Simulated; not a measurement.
# Nb, r2SCAN: a self-consistent calculation at fixed positions

Program: an electronic-structure code (development build), plane waves with its own PAW datasets. The system is an isolated atom, molecule or cluster in a periodic box.

## Input

Lengths are in Å, energies in eV and positions fractional. Keys for the starting density, mixing and convergence are left out.

```yaml
crystal:
  lattice:
    - [10.755942, 0.0, 0.0]
    - [0.0, 10.539483, 0.0]
    - [0.0, 0.0, 10.53396]
  atoms:
    - { symbol: Nb, position: [0.549701, 0.643465, 0.367275] }
kpoints:
  mp_grid: { grid: [1, 1, 1], shift: [0.0, 0.0, 0.0] }
magnetization:
  spin_polarized: false
scf:
  occupations: { method: fermi_dirac, width: 0.1093 }
  lower_state_search: "off"
hamiltonian:
  pseudopotentials: { kind: paw }
  xc: r2scan
basis:
  ecutwfc: 500
```

## Result

- Free energy: -4553.9068 eV per cell, -4553.9068 eV per atom (its zero depends on the PAW datasets)
- Energy extrapolated to zero smearing: -4553.5412 eV per cell
- Valence electrons: 13
- k-points at the start of the run: 1
- Spin: not polarised

Electrons near each atom are the smooth valence density's integral over a sphere (radii in Å: Nb 1.40). The spheres may overlap, only waves up to 11 Å⁻¹ are summed, and the values aren't ionic charges.

| Atom | Electrons |
|---|---|
| Nb 1 | 10.77 |

Long-wave Fourier components of the smooth valence density, as its integral over the cell times exp(-iG·r), in electrons:

| h k l | d, Å | Re | Im |
|---|---|---|---|
| 1 0 0 | 10.756 | -11.5 | 3.73 |
| 0 1 0 | 10.540 | -7.50 | 9.49 |
| 0 0 1 | 10.534 | -8.13 | -8.96 |
| 1 1 0 | 7.528 | 3.96 | -10.6 |
| 1 -1 0 | 7.528 | 9.43 | 6.30 |
| 1 0 1 | 7.526 | 9.83 | 5.65 |
| 1 0 -1 | 7.526 | 4.67 | -10.3 |
| 0 1 1 | 7.451 | 11.3 | -0.76 |
| 0 1 -1 | 7.451 | -1.85 | -11.2 |
| 1 1 1 | 6.125 | -9.89 | 3.95 |
| 1 1 -1 | 6.125 | 4.89 | 9.46 |
| 1 -1 1 | 6.125 | -1.57 | -10.5 |
| 1 -1 -1 | 6.125 | -10.3 | 2.58 |
| 2 0 0 | 5.378 | 8.20 | -5.91 |

A later search on this cell and these settings reached a state 321 meV per atom lower, so the state above isn't the ground state.
